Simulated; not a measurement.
# I6Rb2Pt, r2SCAN: a self-consistent calculation at fixed positions

Program: an electronic-structure code (development build), plane waves with its own PAW datasets. The cell is a known structure type with other elements put in, then strained and with its atoms displaced. It was generated, and needn't be a real material.

## Input

Lengths are in Å, energies in eV and positions fractional. Keys for the starting density, mixing and convergence are left out.

```yaml
crystal:
  lattice:
    - [0.082993, 5.518492, 5.473162]
    - [5.554263, 0.014514, 5.54164]
    - [5.551251, 5.583958, 0.017527]
  atoms:
    - { symbol: I, position: [0.23945, 0.232231, 0.75151] }
    - { symbol: I, position: [0.759869, 0.760738, 0.234835] }
    - { symbol: I, position: [0.76073, 0.250827, 0.228923] }
    - { symbol: I, position: [0.245063, 0.765833, 0.752551] }
    - { symbol: I, position: [0.235211, 0.763055, 0.231909] }
    - { symbol: I, position: [0.765265, 0.243848, 0.757046] }
    - { symbol: Rb, position: [0.256186, 0.24168, 0.250528] }
    - { symbol: Rb, position: [0.744685, 0.754899, 0.74537] }
    - { symbol: Pt, position: [0.99981, 0.009763, 0.993211] }
kpoints:
  mp_grid: { grid: [3, 3, 3], shift: [0.0, 0.0, 0.5] }
magnetization:
  spin_polarized: false
scf:
  occupations: { method: fermi_dirac }
  lower_state_search: "off"
hamiltonian:
  pseudopotentials: { kind: paw }
  xc: r2scan
basis:
  ecutwfc: 500
```

## Result

- Free energy: -64268.8790 eV per cell, -7140.9866 eV per atom (its zero depends on the PAW datasets)
- Energy extrapolated to zero smearing: -64268.8750 eV per cell
- Valence electrons: 138
- k-points at the start of the run: 14
- Spin: not polarised

Electrons near each atom are the smooth valence density's integral over a sphere (radii in Å: I 1.40, Rb 1.40, Pt 1.40). The spheres may overlap, only waves up to 11 Å⁻¹ are summed, and the values aren't ionic charges.

| Atom | Electrons |
|---|---|
| I 1 | 15.16 |
| I 2 | 15.12 |
| I 3 | 15.12 |
| I 4 | 15.11 |
| I 5 | 15.13 |
| I 6 | 15.13 |
| Rb 7 | 7.44 |
| Rb 8 | 7.44 |
| Pt 9 | 17.13 |

Long-wave Fourier components of the smooth valence density, as the integral over the cell of the density times exp(-iG·r), in electrons:

| h k l | d, Å | Re | Im |
|---|---|---|---|
| 1 1 1 | 6.415 | 24.6 | -0.04 |
| 0 1 0 | 6.393 | 22.3 | -0.99 |
| 0 0 1 | 6.388 | 21.8 | 0.94 |
| 1 0 0 | 6.288 | 21.5 | 0.00 |
| 1 0 1 | 5.543 | 30.5 | 2.03 |
| 0 1 1 | 5.510 | 30.2 | 1.45 |
| 1 1 0 | 5.498 | 30.3 | -4.39 |
| 1 1 2 | 3.937 | -0.14 | 1.14 |
| 1 2 1 | 3.923 | -0.05 | -1.52 |
| 0 1 -1 | 3.922 | -0.47 | -2.20 |
| 2 1 1 | 3.885 | 0.12 | -2.67 |
| 1 -1 0 | 3.880 | -0.41 | -1.13 |
| 1 0 -1 | 3.862 | -0.38 | 1.26 |
| 1 0 2 | 3.356 | 10.1 | 0.96 |

This state isn't known to be the ground state.
